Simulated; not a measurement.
# HoInAg2, PBE: a self-consistent calculation at fixed positions

Program: an electronic-structure code (development build), plane waves with its own PAW datasets. The cell matches entry 1509820 of the Crystallography Open Database, at 0.983 times its volume per atom.

## Input

Lengths are in Å, energies in eV and positions fractional. Keys for the starting density, mixing and convergence are left out.

```yaml
crystal:
  lattice:
    - [0.0, 3.427076, 3.427076]
    - [3.427076, 0.0, 3.427076]
    - [3.427076, 3.427076, 0.0]
  atoms:
    - { symbol: Ho, position: [0.0, 0.0, 0.0] }
    - { symbol: In, position: [0.5, 0.5, 0.5] }
    - { symbol: Ag, position: [0.25, 0.25, 0.25] }
    - { symbol: Ag, position: [0.75, 0.75, 0.75] }
kpoints:
  mp_grid: { grid: [5, 5, 5], shift: [0.0, 0.0, 0.0] }
magnetization:
  spin_polarized: false
scf:
  occupations: { method: fermi_dirac }
  lower_state_search: "off"
hamiltonian:
  pseudopotentials: { kind: paw }
  xc: pbe
basis:
  ecutwfc: 420
```

## Result

- Free energy: -32097.1148 eV per cell, -8024.2787 eV per atom (its zero depends on the PAW datasets)
- Energy extrapolated to zero smearing: -32096.7425 eV per cell
- Valence electrons: 72
- k-points at the start of the run: 10
- Spin: not polarised

Electrons near each atom are the smooth valence density's integral over a sphere (radii in Å: Ho 1.40, In 1.40, Ag 1.40). The spheres may overlap, only waves up to 11 Å⁻¹ are summed, and the values aren't ionic charges.

| Atom | Electrons |
|---|---|
| Ho 1 | 19.04 |
| In 2 | 11.53 |
| Ag 3 | 18.16 |
| Ag 4 | 18.16 |

Long-wave Fourier components of the smooth valence density, as its integral over the cell times exp(-iG·r), in electrons:

| h k l | d, Å | Re | Im |
|---|---|---|---|
| 0 1 0 | 3.957 | 6.62 | 0.00 |
| 1 0 0 | 3.957 | 6.62 | 0.00 |
| 1 1 1 | 3.957 | 6.62 | 0.00 |
| 0 0 1 | 3.957 | 6.62 | 0.00 |
| 0 1 1 | 3.427 | -4.39 | 0.00 |
| 1 0 1 | 3.427 | -4.39 | 0.00 |
| 1 1 0 | 3.427 | -4.39 | 0.00 |
| 1 2 1 | 2.423 | 38.5 | 0.00 |
| 2 1 1 | 2.423 | 38.5 | 0.00 |
| 0 1 -1 | 2.423 | 38.5 | 0.00 |
| 1 0 -1 | 2.423 | 38.5 | 0.00 |
| 1 1 2 | 2.423 | 38.5 | 0.00 |
| 1 -1 0 | 2.423 | 38.5 | 0.00 |
| 0 1 2 | 2.067 | 4.86 | 0.00 |

This state isn't known to be the ground state.
